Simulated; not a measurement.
# Na4Ca2V8, a composed functional: a self-consistent calculation at fixed positions

Program: an electronic-structure code (development build), plane waves with its own PAW datasets. The cell is a known structure type with other elements put in, at an estimated volume. It was generated, and needn't be a real material.

## Input

Lengths are in Å, energies in eV and positions fractional. Keys for the starting density, mixing and convergence are left out.

```yaml
crystal:
  lattice:
    - [0.0, 5.874211, 0.0]
    - [8.332968, -2.937106, 0.0]
    - [0.400353, 0.0, -5.820197]
  atoms:
    - { symbol: Na, position: [0.1994, 0.5962, 0.1999] }
    - { symbol: Na, position: [0.6032, 0.4038, 0.3001] }
    - { symbol: Na, position: [0.8006, 0.4038, 0.8001] }
    - { symbol: Na, position: [0.3968, 0.5962, 0.6999] }
    - { symbol: Ca, position: [0.7786, 0.0, 0.75] }
    - { symbol: Ca, position: [0.2214, 0.0, 0.25] }
    - { symbol: V, position: [0.21534, 0.8451, 0.77201] }
    - { symbol: V, position: [0.37024, 0.1549, 0.72799] }
    - { symbol: V, position: [0.78466, 0.1549, 0.22799] }
    - { symbol: V, position: [0.62976, 0.8451, 0.27201] }
    - { symbol: V, position: [0.82875, 0.69582, 0.01422] }
    - { symbol: V, position: [0.13293, 0.30418, 0.48578] }
    - { symbol: V, position: [0.17125, 0.30418, 0.98578] }
    - { symbol: V, position: [0.86707, 0.69582, 0.51422] }
kpoints:
  mp_grid: { grid: [3, 2, 3], shift: [0.5, 0.5, 0.5] }
magnetization:
  spin_polarized: false
scf:
  occupations: { method: gaussian, width: 0.0167 }
  lower_state_search: "off"
hamiltonian:
  pseudopotentials: { kind: paw }
  xc:
    exchange: { pbe: { weight: 1.0, kappa: 1.114, mu: 0.1086 } }
    correlation: lyp
basis:
  ecutwfc: 420
```

## Result

- Free energy: -32473.5346 eV per cell, -2319.5382 eV per atom (its zero depends on the PAW datasets)
- Energy extrapolated to zero smearing: -32473.5307 eV per cell
- Valence electrons: 160
- k-points at the start of the run: 9
- Spin: not polarised

Electrons near each atom are the smooth valence density's integral over a sphere (radii in Å: Na 1.40, Ca 1.40, V 1.40). The spheres may overlap, only waves up to 11 Å⁻¹ are summed, and the values aren't ionic charges.

| Atom | Electrons |
|---|---|
| Na 1 | 8.53 |
| Na 2 | 8.53 |
| Na 3 | 8.53 |
| Na 4 | 8.53 |
| Ca 5 | 8.57 |
| Ca 6 | 8.57 |
| V 7 | 12.04 |
| V 8 | 12.04 |
| V 9 | 12.04 |
| V 10 | 12.04 |
| V 11 | 12.01 |
| V 12 | 12.01 |
| V 13 | 12.01 |
| V 14 | 12.01 |

Long-wave Fourier components of the smooth valence density, as its integral over the cell times exp(-iG·r), in electrons:

| h k l | d, Å | Re | Im |
|---|---|---|---|
| 0 1 0 | 8.313 | 1.37 | 0.00 |
| 1 0 0 | 5.539 | 10.6 | 0.00 |
| 1 -1 0 | 5.539 | 10.6 | 0.00 |
| 0 2 0 | 4.157 | -21.5 | 0.00 |
| 1 0 1 | 4.059 | 19.1 | 0.00 |
| 1 -1 -1 | 4.059 | -19.1 | 0.00 |
| 1 1 0 | 4.031 | -17.6 | 0.00 |
| 1 -2 0 | 4.031 | -17.6 | 0.00 |
| 1 0 -1 | 3.967 | -11.6 | 0.00 |
| 1 -1 1 | 3.967 | 11.6 | 0.00 |
| 1 1 1 | 3.394 | 3.91 | 0.00 |
| 1 -2 -1 | 3.394 | -3.91 | 0.00 |
| 1 1 -1 | 3.239 | -3.14 | 0.00 |
| 1 -2 1 | 3.239 | 3.13 | 0.00 |

This state isn't known to be the ground state.
